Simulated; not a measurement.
# O2NC2H7, PBE: a self-consistent calculation at fixed positions

Program: an electronic-structure code (development build), plane waves with its own PAW datasets. The system is an isolated atom, molecule or cluster in a periodic box.

## Input

Lengths are in Å, energies in eV and positions fractional. Keys for the starting density, mixing and convergence are left out.

```yaml
crystal:
  lattice:
    - [11.782793, 0.0, 0.0]
    - [0.0, 11.675636, 0.0]
    - [0.0, 0.0, 12.091826]
  atoms:
    - { symbol: O, position: [0.347400193, 0.41383353, 0.598923545] }
    - { symbol: "N", position: [0.390517728, 0.491153374, 0.520674646] }
    - { symbol: C, position: [0.489063223, 0.439250041, 0.475808007] }
    - { symbol: O, position: [0.523955097, 0.497758154, 0.377472369] }
    - { symbol: C, position: [0.582555897, 0.5983835, 0.412081319] }
    - { symbol: H, position: [0.395108034, 0.417521995, 0.661478376] }
    - { symbol: H, position: [0.414813161, 0.562623456, 0.562069215] }
    - { symbol: H, position: [0.46911812, 0.350588549, 0.451219396] }
    - { symbol: H, position: [0.554719894, 0.440362343, 0.534744205] }
    - { symbol: H, position: [0.652599807, 0.576759632, 0.461845916] }
    - { symbol: H, position: [0.524067281, 0.649411451, 0.45531254] }
    - { symbol: H, position: [0.611890523, 0.644465231, 0.338521624] }
kpoints:
  mp_grid: { grid: [1, 1, 1], shift: [0.0, 0.0, 0.0] }
magnetization:
  spin_polarized: false
scf:
  occupations: { method: fermi_dirac }
  lower_state_search: "off"
hamiltonian:
  pseudopotentials: { kind: paw }
  xc: pbe
basis:
  ecutwfc: 420
```

## Result

- Free energy: -2129.3264 eV per cell, -177.4439 eV per atom (its zero depends on the PAW datasets)
- Energy extrapolated to zero smearing: -2129.3264 eV per cell
- Valence electrons: 32
- k-points at the start of the run: 1
- Spin: not polarised

Electrons near each atom are the smooth valence density's integral over a sphere (radii in Å: O 0.95, N 1.02, C 1.06, H 0.66). The spheres may overlap, only waves up to 11 Å⁻¹ are summed, and the values aren't ionic charges.

| Atom | Electrons |
|---|---|
| O 1 | 5.97 |
| N 2 | 5.60 |
| C 3 | 4.99 |
| O 4 | 5.94 |
| C 5 | 4.84 |
| H 6 | 1.13 |
| H 7 | 0.99 |
| H 8 | 0.87 |
| H 9 | 0.95 |
| H 10 | 0.94 |
| H 11 | 0.94 |
| H 12 | 0.87 |

Long-wave Fourier components of the smooth valence density, as its integral over the cell times exp(-iG·r), in electrons:

| h k l | d, Å | Re | Im |
|---|---|---|---|
| 0 0 1 | 12.092 | -26.6 | -3.06 |
| 1 0 0 | 11.783 | -25.7 | -4.91 |
| 0 1 0 | 11.676 | -27.7 | -1.94 |
| 1 0 1 | 8.439 | 27.3 | 8.63 |
| 1 0 -1 | 8.439 | 15.5 | 0.24 |
| 0 1 1 | 8.399 | 26.8 | 4.43 |
| 0 1 -1 | 8.399 | 19.4 | -0.88 |
| 1 1 0 | 8.293 | 17.5 | 5.73 |
| 1 -1 0 | 8.293 | 27.2 | 3.55 |
| 1 1 1 | 6.839 | -22.2 | -9.46 |
| 1 1 -1 | 6.839 | -7.46 | -1.08 |
| 1 -1 1 | 6.839 | -24.9 | -6.23 |
| 1 -1 -1 | 6.839 | -19.9 | 0.07 |
| 0 0 2 | 6.046 | 14.1 | 3.82 |

This state isn't known to be the ground state.
